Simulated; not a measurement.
# Mg2Mn4O8, PBE: a self-consistent calculation at fixed positions

Program: an electronic-structure code (development build), plane waves with its own PAW datasets. The cell is a slab in vacuum. It was generated, and needn't be a real material.

## Input

Lengths are in Å, energies in eV and positions fractional. Keys for the starting density, mixing and convergence are left out.

```yaml
crystal:
  lattice:
    - [5.569407, 0.0, 0.0]
    - [3.009656, 9.512422, 0.0]
    - [0.0, 0.0, 14.764372]
  atoms:
    - { symbol: Mg, position: [0.034631, 0.104329, 0.034442] }
    - { symbol: Mg, position: [0.462257, 0.209414, 0.16744] }
    - { symbol: Mn, position: [0.638894, 0.406446, 0.009234] }
    - { symbol: Mn, position: [0.77644, 0.63902, 0.097302] }
    - { symbol: Mn, position: [0.157236, 0.406532, 0.006113] }
    - { symbol: Mn, position: [0.637901, 0.905219, 0.016662] }
    - { symbol: O, position: [0.93285, 0.772929, 0.059616] }
    - { symbol: O, position: [0.091496, 0.00152, 0.148572] }
    - { symbol: O, position: [0.462405, 0.763318, 0.060991] }
    - { symbol: O, position: [0.93838, 0.27396, 0.048945] }
    - { symbol: O, position: [0.591837, 0.501015, 0.148638] }
    - { symbol: O, position: [0.582605, 0.007648, 0.152931] }
    - { symbol: O, position: [0.077955, 0.516415, 0.146036] }
    - { symbol: O, position: [0.439919, 0.286256, 0.049516] }
kpoints:
  mp_grid: { grid: [4, 2, 1], shift: [0.5, 0.0, 0.0] }
magnetization:
  spin_polarized: false
scf:
  occupations: { method: fermi_dirac }
  lower_state_search: "off"
hamiltonian:
  pseudopotentials: { kind: paw }
  xc: pbe
basis:
  ecutwfc: 420
```

## Result

- Free energy: -23961.6240 eV per cell, -1711.5446 eV per atom (its zero depends on the PAW datasets)
- Energy extrapolated to zero smearing: -23961.1918 eV per cell
- Valence electrons: 128
- k-points at the start of the run: 4
- Spin: not polarised

Electrons near each atom are the smooth valence density's integral over a sphere (radii in Å: Mg 1.40, Mn 1.40, O 0.95). The spheres may overlap, only waves up to 11 Å⁻¹ are summed, and the values aren't ionic charges.

| Atom | Electrons |
|---|---|
| Mg 1 | 10.17 |
| Mg 2 | 9.21 |
| Mn 3 | 14.52 |
| Mn 4 | 14.99 |
| Mn 5 | 14.55 |
| Mn 6 | 14.31 |
| O 7 | 5.49 |
| O 8 | 5.32 |
| O 9 | 5.43 |
| O 10 | 5.73 |
| O 11 | 5.35 |
| O 12 | 5.40 |
| O 13 | 5.40 |
| O 14 | 5.71 |

Long-wave Fourier components of the smooth valence density, as its integral over the cell times exp(-iG·r), in electrons:

| h k l | d, Å | Re | Im |
|---|---|---|---|
| 0 0 1 | 14.764 | 107 | -49.4 |
| 0 1 0 | 9.512 | -12.2 | -10.9 |
| 0 1 1 | 7.997 | -13.4 | -7.45 |
| 0 1 -1 | 7.997 | -10.5 | -10.1 |
| 0 0 2 | 7.382 | 60.3 | -67.3 |
| 0 1 2 | 5.832 | -8.84 | -2.42 |
| 0 1 -2 | 5.832 | -12.1 | -9.01 |
| 1 1 0 | 5.378 | -21.7 | -1.01 |
| 1 0 0 | 5.310 | -7.41 | 19.0 |
| 1 1 1 | 5.053 | -16.1 | 6.30 |
| 1 1 -1 | 5.053 | -18.9 | -12.7 |
| 1 0 1 | 4.997 | 3.04 | 22.3 |
| 1 0 -1 | 4.997 | -10.5 | 12.0 |
| 0 0 3 | 4.921 | 22.6 | -50.8 |

This state isn't known to be the ground state.
